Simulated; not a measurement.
# Ru2Zn6, LDA with spin-orbit coupling: a self-consistent calculation at fixed positions

Program: an electronic-structure code (development build), plane waves with its own PAW datasets. The cell matches entry 7007706 of the Crystallography Open Database, at 0.980 times its volume per atom.

## Input

Lengths are in Å, energies in eV and positions fractional. Keys for the starting density, mixing and convergence are left out.

```yaml
crystal:
  lattice:
    - [0.0, 3.742258, 0.0]
    - [3.742258, 0.0, 0.0]
    - [1.871129, 1.871129, -7.72038]
  atoms:
    - { symbol: Ru, position: [0.11755, 0.11755, 0.7649], spin: 2, spin_axis: [0.22927, 0.22927, -0.94598] }
    - { symbol: Ru, position: [0.88245, 0.88245, 0.2351], spin: 2, spin_axis: [0.22927, 0.22927, -0.94598] }
    - { symbol: Zn, position: [0.5, 0.0, 0.0] }
    - { symbol: Zn, position: [0.0, 0.5, 0.0] }
    - { symbol: Zn, position: [0.75, 0.25, 0.5] }
    - { symbol: Zn, position: [0.25, 0.75, 0.5] }
    - { symbol: Zn, position: [0.62872, 0.62872, 0.74256] }
    - { symbol: Zn, position: [0.37128, 0.37128, 0.25744] }
kpoints:
  mp_grid: { grid: [5, 5, 3], shift: [0.5, 0.5, 0.0] }
magnetization:
  noncollinear: true
  spin_orbit: true
scf:
  occupations: { method: fermi_dirac }
hamiltonian:
  pseudopotentials: { kind: paw_fr }
  xc: lda
basis:
  ecutwfc: 420
```

## Result

- Free energy: -30998.6936 eV per cell, -3874.8367 eV per atom (its zero depends on the PAW datasets)
- Energy extrapolated to zero smearing: -30998.6408 eV per cell
- Valence electrons: 104
- k-points at the start of the run: 24
- Spin: spinor wavefunctions, with every site's spin moment under 0.01 μB

Electrons near each atom are the smooth valence density's integral over a sphere (radii in Å: Ru 1.40, Zn 1.40). The spheres may overlap, only waves up to 11 Å⁻¹ are summed, and the values aren't ionic charges.

| Atom | Electrons |
|---|---|
| Ru 1 | 15.21 |
| Ru 2 | 15.21 |
| Zn 3 | 11.70 |
| Zn 4 | 11.70 |
| Zn 5 | 11.58 |
| Zn 6 | 11.58 |
| Zn 7 | 11.62 |
| Zn 8 | 11.62 |

Long-wave Fourier components of the smooth valence density, as the integral over the cell of the density times exp(-iG·r), in electrons:

| h k l | d, Å | Re | Im |
|---|---|---|---|
| 0 0 1 | 7.720 | 1.68 | 0.00 |
| 0 0 2 | 3.860 | -3.92 | 0.00 |
| 0 1 0 | 3.637 | 3.91 | 0.00 |
| 0 1 1 | 3.637 | 3.91 | 0.00 |
| 1 0 0 | 3.637 | 3.91 | 0.00 |
| 1 0 1 | 3.637 | 3.91 | 0.00 |
| 0 1 2 | 3.027 | 1.09 | 0.00 |
| 0 1 -1 | 3.027 | 1.09 | 0.00 |
| 1 0 2 | 3.027 | 1.09 | 0.00 |
| 1 0 -1 | 3.027 | 1.09 | 0.00 |
| 1 1 1 | 2.646 | 1.28 | 0.00 |
| 1 -1 0 | 2.646 | 1.28 | 0.00 |
| 0 0 3 | 2.574 | -2.47 | 0.00 |
| 1 1 0 | 2.503 | 0.75 | 0.00 |

This state isn't known to be the ground state.
